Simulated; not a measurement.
# MnS, PBE: a self-consistent calculation at fixed positions

Program: an electronic-structure code (development build), plane waves with its own PAW datasets. The cell is a known structure type with other elements put in, at an estimated volume. It was generated, and needn't be a real material.

## Input

Lengths are in Å, energies in eV and positions fractional. Keys for the starting density, mixing and convergence are left out.

```yaml
crystal:
  lattice:
    - [0.0, 2.6589173, 2.6589173]
    - [2.6589173, 0.0, 2.6589173]
    - [2.6589173, 2.6589173, 0.0]
  atoms:
    - { symbol: Mn, position: [0.0, 0.0, 0.0], spin: 4.5 }
    - { symbol: S, position: [0.5, 0.5, 0.5] }
kpoints:
  mp_grid: { grid: [6, 6, 6], shift: [0.0, 0.0, 0.0] }
magnetization:
  spin_polarized: true
scf:
  occupations: { method: gaussian, width: 0.0155 }
hamiltonian:
  pseudopotentials: { kind: paw }
  xc: pbe
basis:
  ecutwfc: 420
```

## Result

- Free energy: -4801.7606 eV per cell, -2400.8803 eV per atom (its zero depends on the PAW datasets)
- Energy extrapolated to zero smearing: -4801.7605 eV per cell
- Valence electrons: 21
- k-points at the start of the run: 16
- Spin: collinear
- Total spin moment of the cell: about 4.7 μB

Electrons near each atom are the smooth valence density's integral over a sphere (radii in Å: Mn 1.40, S 1.32). The spheres may overlap, only waves up to 11 Å⁻¹ are summed, and the values aren't ionic charges. The spin moments are the program's own, from other spheres that don't overlap.

| Atom | Electrons | Spin moment, μB |
|---|---|---|
| Mn 1 | 13.84 | 4.26 |
| S 2 | 5.35 | 0.12 |

Long-wave Fourier components of the smooth valence density, as its integral over the cell times exp(-iG·r), in electrons:

| h k l | d, Å | Re | Im |
|---|---|---|---|
| 0 0 1 | 3.070 | 7.69 | 0.00 |
| 0 1 0 | 3.070 | 7.69 | 0.00 |
| 1 0 0 | 3.070 | 7.69 | 0.00 |
| 1 1 1 | 3.070 | 7.69 | 0.00 |
| 0 1 1 | 2.659 | 11.6 | 0.00 |
| 1 0 1 | 2.659 | 11.6 | 0.00 |
| 1 1 0 | 2.659 | 11.6 | 0.00 |
| 0 1 -1 | 1.880 | 7.67 | 0.00 |
| 1 0 -1 | 1.880 | 7.67 | 0.00 |
| 1 1 2 | 1.880 | 7.67 | 0.00 |
| 1 2 1 | 1.880 | 7.67 | 0.00 |
| 1 -1 0 | 1.880 | 7.67 | 0.00 |
| 2 1 1 | 1.880 | 7.67 | 0.00 |
| 0 1 2 | 1.603 | 5.78 | 0.00 |

This state isn't known to be the ground state.
